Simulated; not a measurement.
# In2Yb4, PBE: a self-consistent calculation at fixed positions

Program: an electronic-structure code (development build), plane waves with its own PAW datasets. The cell is a known structure type with other elements put in, at an estimated volume. It was generated, and needn't be a real material.

## Input

Lengths are in Å, energies in eV and positions fractional. Keys for the starting density, mixing and convergence are left out.

```yaml
crystal:
  lattice:
    - [5.13581244, 0.0, 0.0]
    - [-2.56790671, 4.44774755, 0.0]
    - [0.0, 0.0, 6.42934782]
  atoms:
    - { symbol: In, position: [0.3333, 0.6667, 0.25] }
    - { symbol: In, position: [0.6666, 0.3333, 0.75] }
    - { symbol: Yb, position: [0.3333, 0.6667, 0.75], spin: 1, spin_axis: [-0.591, 0.6958, -0.40814] }
    - { symbol: Yb, position: [0.6666, 0.3333, 0.25], spin: 1, spin_axis: [-0.31321, -0.93744, -0.15202] }
    - { symbol: Yb, position: [0.0, 0.0, 0.0], spin: 1, spin_axis: [-0.27928, 0.60825, -0.74299] }
    - { symbol: Yb, position: [0.0, 0.0, 0.5], spin: 1, spin_axis: [0.36933, -0.14776, -0.91748] }
kpoints:
  mp_grid: { grid: [4, 4, 3], shift: [0.0, 0.0, 0.0] }
magnetization:
  noncollinear: true
  spin_orbit: false
scf:
  occupations: { method: fermi_dirac }
hamiltonian:
  pseudopotentials: { kind: paw }
  xc: pbe
basis:
  ecutwfc: 420
```

## Result

- Free energy: -66377.2782 eV per cell, -11062.8797 eV per atom (its zero depends on the PAW datasets)
- Energy extrapolated to zero smearing: -66377.0670 eV per cell
- Valence electrons: 122
- k-points at the start of the run: 48
- Spin: spinor wavefunctions, with every site's spin moment under 0.01 μB

Electrons near each atom are the smooth valence density's integral over a sphere (radii in Å: In 1.40, Yb 1.40). The spheres may overlap, only waves up to 11 Å⁻¹ are summed, and the values aren't ionic charges.

| Atom | Electrons |
|---|---|
| In 1 | 11.70 |
| In 2 | 11.70 |
| Yb 3 | 22.16 |
| Yb 4 | 22.16 |
| Yb 5 | 22.12 |
| Yb 6 | 22.12 |

Long-wave Fourier components of the smooth valence density, as its integral over the cell times exp(-iG·r), in electrons:

| h k l | d, Å | Re | Im |
|---|---|---|---|
| 0 1 0 | 4.448 | 9.72 | 0.00 |
| 1 -1 0 | 4.448 | 9.71 | -0.01 |
| 1 0 0 | 4.448 | 9.71 | -0.01 |
| 0 1 1 | 3.658 | -16.1 | 0.00 |
| 0 1 -1 | 3.658 | 16.1 | 0.00 |
| 1 -1 1 | 3.658 | -16.1 | -0.01 |
| 1 -1 -1 | 3.658 | 16.1 | 0.01 |
| 1 0 1 | 3.658 | 16.1 | 0.01 |
| 1 0 -1 | 3.658 | -16.1 | -0.01 |
| 0 0 2 | 3.215 | -16.2 | 0.00 |
| 0 1 2 | 2.605 | 51.4 | 0.00 |
| 0 1 -2 | 2.605 | 51.4 | 0.00 |
| 1 -1 2 | 2.605 | 51.4 | 0.01 |
| 1 -1 -2 | 2.605 | 51.4 | 0.01 |

This state isn't known to be the ground state.
